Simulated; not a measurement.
# ErB2, PBE +U: a self-consistent calculation at fixed positions

Program: an electronic-structure code (development build), plane waves with its own PAW datasets. The cell is strained, with displaced atoms. It was generated, and needn't be a real material.

## Input

Lengths are in Å, energies in eV and positions fractional. Keys for the starting density, mixing and convergence are left out.

```yaml
crystal:
  lattice:
    - [1.674916, 2.927, 0.013465]
    - [-1.691687, 2.936683, 0.039949]
    - [-0.030601, 0.035634, 3.857375]
  atoms:
    - { symbol: Er, position: [0.997268, 0.05401, 0.978687] }
    - { symbol: B, position: [0.305088, 0.362014, 0.475128] }
    - { symbol: B, position: [0.663207, 0.657509, 0.480551] }
kpoints:
  mp_grid: { grid: [6, 6, 5], shift: [0.0, 0.5, 0.0] }
magnetization:
  spin_polarized: true
scf:
  occupations: { method: fermi_dirac }
hamiltonian:
  pseudopotentials: { kind: paw }
  xc: pbe
  hubbard:
    projectors: atomic
    sites: [{ species: Er, l: f, u: 4.28, j: 0.92 }]
basis:
  ecutwfc: 420
```

## Result

- Free energy: -12401.2051 eV per cell, -4133.7350 eV per atom (its zero depends on the PAW datasets)
- Energy extrapolated to zero smearing: -12401.1914 eV per cell
- Valence electrons: 28
- k-points at the start of the run: 90
- Spin: collinear
- Total spin moment of the cell: about 3.1 μB

Electrons near each atom are the smooth valence density's integral over a sphere (radii in Å: Er 1.40, B 1.15). The spheres may overlap, only waves up to 11 Å⁻¹ are summed, and the values aren't ionic charges. The spin moments are the program's own, from other spheres that don't overlap.

| Atom | Electrons | Spin moment, μB |
|---|---|---|
| Er 1 | 19.99 | 3.01 |
| B 2 | 2.85 | -0.01 |
| B 3 | 2.85 | -0.01 |

Eigenvalues of the Hubbard occupation matrices (spin up; spin down):

- Er 1 4f: 1.00 1.00 1.00 1.00 1.00 1.00 1.00; 0.01 0.01 0.01 1.00 1.00 1.00 1.00

Long-wave Fourier components of the smooth valence density, as its integral over the cell times exp(-iG·r), in electrons:

| h k l | d, Å | Re | Im |
|---|---|---|---|
| 0 0 1 | 3.857 | 12.7 | 1.69 |
| 1 1 0 | 2.931 | 12.1 | -4.54 |
| 0 1 0 | 2.926 | 11.7 | -4.61 |
| 1 0 0 | 2.912 | 12.9 | 0.13 |
| 0 1 1 | 2.357 | 12.7 | -2.34 |
| 1 1 1 | 2.355 | 12.5 | -2.07 |
| 1 0 -1 | 2.329 | 12.4 | -1.40 |
| 1 0 1 | 2.319 | 12.2 | 1.92 |
| 1 1 -1 | 2.313 | 11.2 | -5.21 |
| 0 1 -1 | 2.306 | 11.3 | -5.49 |
| 0 0 2 | 1.928 | 9.94 | 2.73 |
| 1 2 0 | 1.694 | 6.66 | -4.94 |
| 2 1 0 | 1.686 | 7.86 | -2.36 |
| 1 -1 0 | 1.683 | 7.74 | 2.82 |

This state isn't known to be the ground state. An open f shell has many self-consistent states, and a run often ends in a higher one.
